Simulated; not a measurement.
# CN2H4, BLYP: a self-consistent calculation at fixed positions

Program: an electronic-structure code (development build), plane waves with its own PAW datasets. The system is an isolated atom, molecule or cluster in a periodic box.

## Input

Lengths are in Å, energies in eV and positions fractional. Keys for the starting density, mixing and convergence are left out.

```yaml
crystal:
  lattice:
    - [13.171629, 0.0, 0.0]
    - [0.0, 13.538878, 0.0]
    - [0.0, 0.0, 12.356152]
  atoms:
    - { symbol: C, position: [0.471945364, 0.550597562, 0.510554032] }
    - { symbol: "N", position: [0.561705749, 0.529882206, 0.453655777] }
    - { symbol: "N", position: [0.600760283, 0.455206831, 0.425588596] }
    - { symbol: H, position: [0.460986215, 0.487135539, 0.574411404] }
    - { symbol: H, position: [0.474109179, 0.611589872, 0.554799272] }
    - { symbol: H, position: [0.399239717, 0.546011117, 0.460684651] }
    - { symbol: H, position: [0.55679335, 0.388410128, 0.447354532] }
kpoints:
  mp_grid: { grid: [1, 1, 1], shift: [0.0, 0.0, 0.0] }
magnetization:
  spin_polarized: false
scf:
  occupations: { method: fermi_dirac }
  lower_state_search: "off"
hamiltonian:
  pseudopotentials: { kind: paw }
  xc: blyp
basis:
  ecutwfc: 420
```

## Result

- Free energy: -1084.4632 eV per cell, -154.9233 eV per atom (its zero depends on the PAW datasets)
- Energy extrapolated to zero smearing: -1084.4632 eV per cell
- Valence electrons: 18
- k-points at the start of the run: 1
- Spin: not polarised

Electrons near each atom are the smooth valence density's integral over a sphere (radii in Å: C 1.06, N 1.02, H 0.66). The spheres may overlap, only waves up to 11 Å⁻¹ are summed, and the values aren't ionic charges.

| Atom | Electrons |
|---|---|
| C 1 | 4.78 |
| N 2 | 5.74 |
| N 3 | 5.56 |
| H 4 | 0.79 |
| H 5 | 1.01 |
| H 6 | 0.80 |
| H 7 | 0.84 |

Long-wave Fourier components of the smooth valence density, as its integral over the cell times exp(-iG·r), in electrons:

| h k l | d, Å | Re | Im |
|---|---|---|---|
| 0 1 0 | 13.539 | -16.6 | 0.97 |
| 1 0 0 | 13.172 | -15.8 | 3.61 |
| 0 0 1 | 12.356 | -16.5 | -3.24 |
| 1 1 0 | 9.441 | 15.6 | -4.50 |
| 1 -1 0 | 9.441 | 13.5 | -2.28 |
| 0 1 1 | 9.127 | 14.5 | 2.00 |
| 0 1 -1 | 9.127 | 15.9 | -4.10 |
| 1 0 1 | 9.012 | 16.6 | -0.58 |
| 1 0 -1 | 9.012 | 12.5 | -5.69 |
| 1 1 1 | 7.502 | -15.7 | 1.37 |
| 1 1 -1 | 7.502 | -13.0 | 6.83 |
| 1 -1 1 | 7.502 | -14.9 | -0.29 |
| 1 -1 -1 | 7.502 | -9.96 | 3.88 |
| 0 2 0 | 6.769 | 13.0 | -1.73 |

This state isn't known to be the ground state.
